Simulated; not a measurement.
# Pb2Ag2Br2O2, PBE: a self-consistent calculation at fixed positions

Program: an electronic-structure code (development build), plane waves with its own PAW datasets. The cell is strained, with displaced atoms. It was generated, and needn't be a real material.

## Input

Lengths are in Å, energies in eV and positions fractional. Keys for the starting density, mixing and convergence are left out.

```yaml
crystal:
  lattice:
    - [3.963201, -0.012235, -0.030092]
    - [-0.012235, 4.01311, -0.027745]
    - [-0.083676, -0.07715, 11.17535]
  atoms:
    - { symbol: Pb, position: [0.233374, 0.275533, 0.895539] }
    - { symbol: Pb, position: [0.769168, 0.814094, 0.110691] }
    - { symbol: Ag, position: [0.230067, 0.19878, 0.359227] }
    - { symbol: Ag, position: [0.754399, 0.686579, 0.659674] }
    - { symbol: Br, position: [0.250654, 0.230146, 0.59122] }
    - { symbol: Br, position: [0.788282, 0.782072, 0.401084] }
    - { symbol: O, position: [0.744918, 0.3122, 0.008466] }
    - { symbol: O, position: [0.259953, 0.746578, 0.994724] }
kpoints:
  mp_grid: { grid: [5, 5, 2], shift: [0.0, 0.0, 0.0] }
magnetization:
  spin_polarized: false
scf:
  occupations: { method: fermi_dirac }
  lower_state_search: "off"
hamiltonian:
  pseudopotentials: { kind: paw }
  xc: pbe
basis:
  ecutwfc: 420
```

## Result

- Free energy: -45694.0170 eV per cell, -5711.7521 eV per atom (its zero depends on the PAW datasets)
- Energy extrapolated to zero smearing: -45694.0115 eV per cell
- Valence electrons: 92
- k-points at the start of the run: 26
- Spin: not polarised

Electrons near each atom are the smooth valence density's integral over a sphere (radii in Å: Pb 1.40, Ag 1.40, Br 1.40, O 0.95). The spheres may overlap, only waves up to 11 Å⁻¹ are summed, and the values aren't ionic charges.

| Atom | Electrons |
|---|---|
| Pb 1 | 12.00 |
| Pb 2 | 11.97 |
| Ag 3 | 18.00 |
| Ag 4 | 17.83 |
| Br 5 | 6.12 |
| Br 6 | 6.16 |
| O 7 | 5.62 |
| O 8 | 5.63 |

Long-wave Fourier components of the smooth valence density, as its integral over the cell times exp(-iG·r), in electrons:

| h k l | d, Å | Re | Im |
|---|---|---|---|
| 0 0 1 | 11.174 | 0.07 | 0.49 |
| 0 0 2 | 5.587 | 9.77 | 1.01 |
| 0 1 0 | 4.013 | 0.48 | -0.70 |
| 1 0 0 | 3.963 | 4.90 | -0.01 |
| 0 1 -1 | 3.793 | 5.44 | 13.0 |
| 0 1 1 | 3.760 | -8.23 | -10.2 |
| 1 0 -1 | 3.753 | 5.94 | 3.04 |
| 0 0 3 | 3.724 | 30.7 | -4.56 |
| 1 0 1 | 3.717 | -7.98 | -0.47 |
| 0 1 -2 | 3.281 | -32.0 | -8.30 |
| 1 0 -2 | 3.256 | -36.0 | -5.90 |
| 0 1 2 | 3.238 | 31.8 | 1.62 |
| 1 0 2 | 3.209 | 35.0 | -2.03 |
| 1 -1 0 | 2.829 | 33.2 | -5.44 |

This state isn't known to be the ground state.
